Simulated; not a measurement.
# Au2Ni2S4, a composed functional: a self-consistent calculation at fixed positions

Program: an electronic-structure code (development build), plane waves with its own PAW datasets. The cell is a known structure type with other elements put in, at an estimated volume. It was generated, and needn't be a real material.

## Input

Lengths are in Å, energies in eV and positions fractional. Keys for the starting density, mixing and convergence are left out.

```yaml
crystal:
  lattice:
    - [0.0, 5.4783881, 0.0]
    - [5.4783881, 0.0, 0.0]
    - [2.73919405, 2.73919405, -4.90093904]
  atoms:
    - { symbol: Au, position: [0.0, 0.0, 0.0] }
    - { symbol: Au, position: [0.75, 0.25, 0.5] }
    - { symbol: Ni, position: [0.5, 0.5, 0.0] }
    - { symbol: Ni, position: [0.25, 0.75, 0.5] }
    - { symbol: S, position: [0.375, 0.429, 0.75] }
    - { symbol: S, position: [0.571, 0.125, 0.25] }
    - { symbol: S, position: [0.875, 0.821, 0.75] }
    - { symbol: S, position: [0.179, 0.625, 0.25] }
kpoints:
  mp_grid: { grid: [4, 4, 4], shift: [0.0, 0.0, 0.5] }
magnetization:
  spin_polarized: false
scf:
  occupations: { method: cold, width: 0.0953 }
  lower_state_search: "off"
hamiltonian:
  pseudopotentials: { kind: paw }
  xc: { exchange: { rpbe: 0.5, rpw86: 0.5 }, correlation: pbe }
basis:
  ecutwfc: 420
```

## Result

- Free energy: -41748.4108 eV per cell, -5218.5514 eV per atom (its zero depends on the PAW datasets)
- Energy extrapolated to zero smearing: -41748.4098 eV per cell
- Valence electrons: 98
- k-points at the start of the run: 11
- Spin: not polarised

Electrons near each atom are the smooth valence density's integral over a sphere (radii in Å: Au 1.40, Ni 1.38, S 1.32). The spheres may overlap, only waves up to 11 Å⁻¹ are summed, and the values aren't ionic charges.

| Atom | Electrons |
|---|---|
| Au 1 | 17.85 |
| Au 2 | 17.85 |
| Ni 3 | 18.31 |
| Ni 4 | 18.31 |
| S 5 | 5.57 |
| S 6 | 5.57 |
| S 7 | 5.57 |
| S 8 | 5.57 |

Long-wave Fourier components of the smooth valence density, as its integral over the cell times exp(-iG·r), in electrons:

| h k l | d, Å | Re | Im |
|---|---|---|---|
| 0 1 0 | 4.782 | -2.46 | 2.46 |
| 0 1 1 | 4.782 | -2.46 | -2.46 |
| 1 0 0 | 4.782 | -2.46 | -2.46 |
| 1 0 1 | 4.782 | -2.46 | 2.46 |
| 1 1 0 | 3.039 | 50.9 | 9.90 |
| 1 1 2 | 3.039 | 50.9 | -9.90 |
| 1 -1 1 | 3.039 | 50.9 | 9.90 |
| 1 -1 -1 | 3.039 | 50.9 | -9.90 |
| 0 1 2 | 2.806 | -1.05 | 1.05 |
| 0 1 -1 | 2.806 | -1.05 | -1.05 |
| 1 0 2 | 2.806 | -1.05 | -1.05 |
| 1 0 -1 | 2.806 | -1.05 | 1.05 |
| 0 2 1 | 2.739 | 39.6 | 0.00 |
| 2 0 1 | 2.739 | 39.6 | 0.00 |

This state isn't known to be the ground state.
